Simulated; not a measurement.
# F6CoSn, r2SCAN with spin-orbit coupling: a self-consistent calculation at fixed positions

Program: an electronic-structure code (development build), plane waves with its own PAW datasets. The cell is strained, with displaced atoms. It was generated, and needn't be a real material.

## Input

Lengths are in Å, energies in eV and positions fractional. Keys for the starting density, mixing and convergence are left out.

```yaml
crystal:
  lattice:
    - [5.307071, -0.066238, -0.044068]
    - [-2.7109, 4.621041, 0.063736]
    - [-0.001033, -3.015695, 4.699316]
  atoms:
    - { symbol: F, position: [0.37372, 0.262169, 0.261473] }
    - { symbol: F, position: [0.971189, 0.423656, 0.266907] }
    - { symbol: F, position: [0.856431, 0.860529, 0.27236] }
    - { symbol: F, position: [0.575222, 0.73787, 0.739424] }
    - { symbol: F, position: [0.957622, 0.545149, 0.73017] }
    - { symbol: F, position: [0.193396, 0.1529, 0.765477] }
    - { symbol: Co, position: [0.503436, 0.997836, 0.529284] }
    - { symbol: Sn, position: [0.038774, 0.979766, 0.998896] }
kpoints:
  mp_grid: { grid: [4, 5, 4], shift: [0.5, 0.0, 0.0] }
magnetization:
  noncollinear: true
  spin_orbit: true
scf:
  occupations: { method: gaussian, width: 0.034 }
hamiltonian:
  pseudopotentials: { kind: paw_fr }
  xc: r2scan
basis:
  ecutwfc: 500
```

## Result

- Free energy: -16011.4284 eV per cell, -2001.4285 eV per atom (its zero depends on the PAW datasets)
- Energy extrapolated to zero smearing: -16011.4168 eV per cell
- Valence electrons: 73
- k-points at the start of the run: 40
- Spin: spinor wavefunctions, with every site's spin moment under 0.01 μB

Electrons near each atom are the smooth valence density's integral over a sphere (radii in Å: F 0.96, Co 1.39, Sn 1.40). The spheres may overlap, only waves up to 11 Å⁻¹ are summed, and the values aren't ionic charges.

| Atom | Electrons |
|---|---|
| F 1 | 6.93 |
| F 2 | 6.62 |
| F 3 | 6.72 |
| F 4 | 6.65 |
| F 5 | 6.75 |
| F 6 | 6.75 |
| Co 7 | 15.38 |
| Sn 8 | 13.53 |

Long-wave Fourier components of the smooth valence density, as the integral over the cell of the density times exp(-iG·r), in electrons:

| h k l | d, Å | Re | Im |
|---|---|---|---|
| 0 0 1 | 4.726 | -6.38 | 2.68 |
| 1 -1 0 | 4.443 | 4.49 | -4.68 |
| 0 1 -1 | 4.341 | 4.63 | -1.85 |
| 1 0 0 | 4.321 | 4.07 | -1.84 |
| 0 1 0 | 3.882 | 18.1 | -0.03 |
| 1 -1 1 | 3.843 | 20.0 | -7.34 |
| 1 0 -1 | 3.834 | 18.6 | 1.49 |
| 1 -1 -1 | 2.849 | 21.7 | -0.15 |
| 1 0 1 | 2.788 | 20.5 | -7.93 |
| 0 1 -2 | 2.781 | 20.5 | 4.84 |
| 1 -2 1 | 2.678 | 9.20 | -4.05 |
| 2 -1 0 | 2.653 | 3.18 | -12.1 |
| 1 1 -1 | 2.621 | 5.47 | 1.94 |
| 0 1 1 | 2.431 | -9.03 | 1.31 |

A later search on this cell and these settings reached a lower state, so the state above isn't the ground state.
